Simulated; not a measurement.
# Se2Cu2RhCl2O6, r2SCAN: a self-consistent calculation at fixed positions

Program: an electronic-structure code (development build), plane waves with its own PAW datasets. The cell is a crystal's, with a point defect. It was generated, and needn't be a real material.

## Input

Lengths are in Å, energies in eV and positions fractional. Keys for the starting density, mixing and convergence are left out.

```yaml
crystal:
  lattice:
    - [4.48975, 2.990076, -0.137183]
    - [4.539641, -3.061771, -0.024441]
    - [2.779509, 0.107963, -7.241516]
  atoms:
    - { symbol: Se, position: [0.863073, 0.811105, 0.741888] }
    - { symbol: Se, position: [0.152228, 0.171317, 0.271365] }
    - { symbol: Cu, position: [0.004969, 0.994186, 0.015446], spin: 1.0 }
    - { symbol: Cu, position: [0.419253, 0.433433, 0.815352], spin: 1.0 }
    - { symbol: Rh, position: [0.576502, 0.57433, 0.188916], spin: 1.0 }
    - { symbol: Cl, position: [0.274114, 0.314566, 0.62776] }
    - { symbol: Cl, position: [0.694993, 0.713135, 0.376346] }
    - { symbol: O, position: [0.715877, 0.111185, 0.854069] }
    - { symbol: O, position: [0.891194, 0.272697, 0.151673] }
    - { symbol: O, position: [0.272525, 0.8823, 0.151134] }
    - { symbol: O, position: [0.112923, 0.722654, 0.83815] }
    - { symbol: O, position: [0.357062, 0.345615, 0.137874] }
    - { symbol: O, position: [0.631343, 0.64895, 0.872961] }
kpoints:
  mp_grid: { grid: [4, 4, 3], shift: [0.5, 0.5, 0.5] }
magnetization:
  spin_polarized: true
scf:
  occupations: { method: fermi_dirac }
hamiltonian:
  pseudopotentials: { kind: paw }
  xc: r2scan
basis:
  ecutwfc: 500
```

## Result

- Free energy: -36204.7280 eV per cell, -2784.9791 eV per atom (its zero depends on the PAW datasets)
- Energy extrapolated to zero smearing: -36204.6806 eV per cell
- Valence electrons: 137
- k-points at the start of the run: 24
- Spin: collinear
- Total spin moment of the cell: about 3.0 μB

Electrons near each atom are the smooth valence density's integral over a sphere (radii in Å: Se 1.40, Cu 1.40, Rh 1.40, Cl 1.28, O 0.95). The spheres may overlap, only waves up to 11 Å⁻¹ are summed, and the values aren't ionic charges. The spin moments are the program's own, from other spheres that don't overlap.

| Atom | Electrons | Spin moment, μB |
|---|---|---|
| Se 1 | 16.77 | 0.00 |
| Se 2 | 16.39 | 0.00 |
| Cu 3 | 18.82 | 0.42 |
| Cu 4 | 19.06 | 0.61 |
| Rh 5 | 16.64 | 0.84 |
| Cl 6 | 6.26 | 0.10 |
| Cl 7 | 6.33 | 0.05 |
| O 8 | 5.70 | 0.13 |
| O 9 | 5.86 | 0.08 |
| O 10 | 5.79 | 0.10 |
| O 11 | 5.99 | 0.08 |
| O 12 | 5.83 | 0.04 |
| O 13 | 5.78 | 0.09 |

Long-wave Fourier components of the smooth valence density, as its integral over the cell times exp(-iG·r), in electrons:

| h k l | d, Å | Re | Im |
|---|---|---|---|
| 0 0 1 | 7.187 | 40.1 | 0.53 |
| 0 1 0 | 4.970 | -2.91 | 0.96 |
| 1 0 0 | 4.837 | 2.74 | -3.72 |
| 1 0 1 | 4.568 | -3.34 | -2.36 |
| 0 1 1 | 4.515 | -6.83 | -5.52 |
| 1 1 1 | 4.407 | -21.0 | 2.04 |
| 1 1 0 | 4.185 | 22.0 | 2.55 |
| 0 1 -1 | 3.763 | 19.8 | 6.83 |
| 1 0 -1 | 3.620 | 13.4 | 2.58 |
| 0 0 2 | 3.593 | -34.5 | 1.84 |
| 1 1 2 | 3.438 | -2.43 | -4.38 |
| 1 0 2 | 3.300 | 10.0 | -3.72 |
| 0 1 2 | 3.221 | 15.4 | -4.19 |
| 1 1 -1 | 3.140 | 77.1 | 1.46 |

This state isn't known to be the ground state.
